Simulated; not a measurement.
# BaY2NiO5, HSE06: a self-consistent calculation at fixed positions

Program: an electronic-structure code (development build), plane waves with its own PAW datasets. The cell matches entry 1546944 of the Crystallography Open Database, at 0.974 times its volume per atom.

## Input

Lengths are in Å, energies in eV and positions fractional. Keys for the starting density, mixing and convergence are left out.

```yaml
crystal:
  lattice:
    - [0.0, 5.710484, 0.0]
    - [3.728021, 0.0, 0.0]
    - [1.864011, 2.855242, -5.611857]
  atoms:
    - { symbol: Ba, position: [0.5, 0.0, 0.0] }
    - { symbol: "Y", position: [0.2027, 0.2027, 0.5946] }
    - { symbol: "Y", position: [0.7973, 0.7973, 0.4054] }
    - { symbol: Ni, position: [0.0, 0.5, 0.0] }
    - { symbol: O, position: [0.3895, 0.6487, 0.7026] }
    - { symbol: O, position: [0.9079, 0.6487, 0.7026] }
    - { symbol: O, position: [0.6105, 0.3513, 0.2974] }
    - { symbol: O, position: [0.0921, 0.3513, 0.2974] }
    - { symbol: O, position: [0.0, 0.0, 0.0] }
kpoints:
  mp_grid: { grid: [2, 3, 2], shift: [0, 0, 0] }
magnetization:
  spin_polarized: false
scf:
  occupations: { method: fermi_dirac, width: 0.0793 }
hamiltonian:
  pseudopotentials: { kind: paw }
  xc: hse06
basis:
  ecutwfc: 420
```

## Result

The hybrid ran on the mesh above. Its free energy and density were then corrected to a 4×5×3 mesh, by adding the change that a PBE run showed between the two meshes.

- Free energy: -22342.5722 eV per cell, -2482.5080 eV per atom (its zero depends on the PAW datasets)
- Valence electrons: 80
- k-points at the start of the run: 6
- Spin: not polarised

Electrons near each atom are the smooth valence density's integral over a sphere (radii in Å: Ba 1.40, Y 1.40, Ni 1.38, O 0.95). The spheres may overlap, only waves up to 11 Å⁻¹ are summed, and the values aren't ionic charges.

| Atom | Electrons |
|---|---|
| Ba 1 | 7.35 |
| Y 2 | 9.05 |
| Y 3 | 9.05 |
| Ni 4 | 18.17 |
| O 5 | 5.73 |
| O 6 | 5.73 |
| O 7 | 5.73 |
| O 8 | 5.73 |
| O 9 | 5.86 |

Long-wave Fourier components of the smooth valence density, as its integral over the cell times exp(-iG·r), in electrons:

| h k l | d, Å | Re | Im |
|---|---|---|---|
| 0 0 1 | 5.612 | 8.32 | 0.00 |
| 1 0 0 | 5.090 | 20.5 | 0.00 |
| 1 0 1 | 5.090 | 20.5 | 0.00 |
| 0 1 0 | 3.538 | -13.4 | 0.00 |
| 0 1 1 | 3.538 | -13.4 | 0.00 |
| 1 0 2 | 3.129 | 5.04 | 0.00 |
| 1 0 -1 | 3.129 | 5.04 | 0.00 |
| 1 1 1 | 3.122 | -2.71 | 0.00 |
| 1 -1 0 | 3.122 | -2.71 | 0.00 |
| 2 0 1 | 2.855 | 12.9 | 0.00 |
| 0 0 2 | 2.806 | 9.59 | 0.00 |
| 1 1 0 | 2.728 | -19.1 | 0.00 |
| 1 1 2 | 2.728 | -19.1 | 0.00 |
| 1 -1 1 | 2.728 | -19.1 | 0.00 |

This state isn't known to be the ground state.
